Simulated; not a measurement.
# O4Bi2FEr, r2SCAN: a self-consistent calculation at fixed positions

Program: an electronic-structure code (development build), plane waves with its own PAW datasets. The cell is a known structure type with other elements put in, then strained and with its atoms displaced. It was generated, and needn't be a real material.

## Input

Lengths are in Å, energies in eV and positions fractional. Keys for the starting density, mixing and convergence are left out.

```yaml
crystal:
  lattice:
    - [3.587402, 0.002349, 0.002301]
    - [0.002349, 3.608531, 0.002038]
    - [0.005652, 0.005006, 8.785503]
  atoms:
    - { symbol: O, position: [0.977709, 0.43985, 0.12973] }
    - { symbol: O, position: [0.488712, 0.092453, 0.15472] }
    - { symbol: O, position: [0.006393, 0.508586, 0.870567] }
    - { symbol: O, position: [0.502294, 0.95046, 0.833864] }
    - { symbol: Bi, position: [0.503594, 0.495679, 0.251738] }
    - { symbol: Bi, position: [0.529875, 0.518942, 0.752595] }
    - { symbol: F, position: [0.037471, 0.056017, 0.482426] }
    - { symbol: Er, position: [0.098546, 0.004768, 0.00361] }
kpoints:
  mp_grid: { grid: [5, 5, 2], shift: [0.5, 0.5, 0.0] }
magnetization:
  spin_polarized: false
scf:
  occupations: { method: fermi_dirac }
  lower_state_search: standard
hamiltonian:
  pseudopotentials: { kind: paw }
  xc: r2scan
basis:
  ecutwfc: 500
```

## Result

- Free energy: -39996.9090 eV per cell, -4999.6136 eV per atom (its zero depends on the PAW datasets)
- Energy extrapolated to zero smearing: -39996.7202 eV per cell
- Valence electrons: 83
- k-points at the start of the run: 26
- Spin: not polarised

Electrons near each atom are the smooth valence density's integral over a sphere (radii in Å: O 0.95, Bi 1.40, F 0.96, Er 1.40). The spheres may overlap, only waves up to 11 Å⁻¹ are summed, and the values aren't ionic charges.

| Atom | Electrons |
|---|---|
| O 1 | 5.97 |
| O 2 | 6.21 |
| O 3 | 5.95 |
| O 4 | 6.15 |
| Bi 5 | 13.77 |
| Bi 6 | 13.77 |
| F 7 | 6.63 |
| Er 8 | 20.86 |

Long-wave Fourier components of the smooth valence density, as its integral over the cell times exp(-iG·r), in electrons:

| h k l | d, Å | Re | Im |
|---|---|---|---|
| 0 0 1 | 8.786 | 27.9 | -1.01 |
| 0 0 2 | 4.393 | -2.44 | 0.86 |
| 0 1 0 | 3.608 | 2.69 | -4.49 |
| 1 0 0 | 3.587 | 0.68 | -8.65 |
| 0 1 1 | 3.339 | 2.06 | -0.75 |
| 0 1 -1 | 3.337 | 14.6 | 0.27 |
| 1 0 1 | 3.323 | 7.00 | -8.37 |
| 1 0 -1 | 3.320 | 10.0 | -6.47 |
| 0 0 3 | 2.929 | -6.71 | -3.70 |
| 0 1 2 | 2.790 | 25.3 | -2.55 |
| 0 1 -2 | 2.787 | 35.4 | -2.63 |
| 1 0 2 | 2.780 | 34.3 | -10.1 |
| 1 0 -2 | 2.777 | 33.6 | -11.2 |
| 1 1 0 | 2.546 | 12.1 | -13.4 |

This state isn't known to be the ground state.
